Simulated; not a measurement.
# Se4Nb2In2, r2SCAN: a self-consistent calculation at fixed positions

Program: an electronic-structure code (development build), plane waves with its own PAW datasets. The cell is a known structure type with other elements put in, at an estimated volume. It was generated, and needn't be a real material.

## Input

Lengths are in Å, energies in eV and positions fractional. Keys for the starting density, mixing and convergence are left out.

```yaml
crystal:
  lattice:
    - [3.48857671, 0.0, 0.0]
    - [-1.74428785, 3.02119765, 0.0]
    - [0.0, 0.0, 18.23001509]
  atoms:
    - { symbol: Se, position: [0.0, 0.0, 0.16] }
    - { symbol: Se, position: [0.0, 0.0, 0.66] }
    - { symbol: Se, position: [0.0, 0.0, 0.34] }
    - { symbol: Se, position: [0.0, 0.0, 0.84] }
    - { symbol: Nb, position: [0.3333, 0.6667, 0.25], spin: 1.0 }
    - { symbol: Nb, position: [0.6666, 0.3333, 0.75], spin: -1.0 }
    - { symbol: In, position: [0.0, 0.0, 0.0] }
    - { symbol: In, position: [0.0, 0.0, 0.5] }
kpoints:
  mp_grid: { grid: [6, 6, 1], shift: [0.0, 0.0, 0.0] }
magnetization:
  spin_polarized: true
  magnetic_field: -2.5
scf:
  occupations: { method: fermi_dirac }
hamiltonian:
  pseudopotentials: { kind: paw }
  xc: r2scan
basis:
  ecutwfc: 500
```

## Result

- Free energy: -42269.8112 eV per cell, -5283.7264 eV per atom (its zero depends on the PAW datasets)
- Energy extrapolated to zero smearing: -42269.7611 eV per cell
- Valence electrons: 116
- k-points at the start of the run: 20
- Spin: collinear, with every site's spin moment under 0.01 μB

Electrons near each atom are the smooth valence density's integral over a sphere (radii in Å: Se 1.40, Nb 1.40, In 1.40). The spheres may overlap, only waves up to 11 Å⁻¹ are summed, and the values aren't ionic charges.

| Atom | Electrons |
|---|---|
| Se 1 | 15.19 |
| Se 2 | 15.19 |
| Se 3 | 15.19 |
| Se 4 | 15.19 |
| Nb 5 | 11.41 |
| Nb 6 | 11.41 |
| In 7 | 11.27 |
| In 8 | 11.27 |

Long-wave Fourier components of the smooth valence density, as its integral over the cell times exp(-iG·r), in electrons:

| h k l | d, Å | Re | Im |
|---|---|---|---|
| 0 0 2 | 9.115 | -25.8 | 0.00 |
| 0 0 4 | 4.558 | 4.76 | 0.00 |
| 0 0 6 | 3.038 | 44.3 | 0.00 |
| 0 1 0 | 3.021 | 52.1 | 0.00 |
| 1 0 0 | 3.021 | 52.1 | 0.00 |
| 1 -1 0 | 3.021 | 52.1 | 0.00 |
| 0 1 1 | 2.981 | 11.6 | 0.00 |
| 0 1 -1 | 2.981 | -11.6 | 0.00 |
| 1 0 1 | 2.981 | -11.6 | 0.00 |
| 1 0 -1 | 2.981 | 11.6 | 0.00 |
| 1 -1 1 | 2.981 | 11.6 | 0.00 |
| 1 -1 -1 | 2.981 | -11.6 | 0.00 |
| 0 1 2 | 2.868 | 2.82 | 0.00 |
| 0 1 -2 | 2.868 | 2.82 | 0.00 |

This state isn't known to be the ground state.
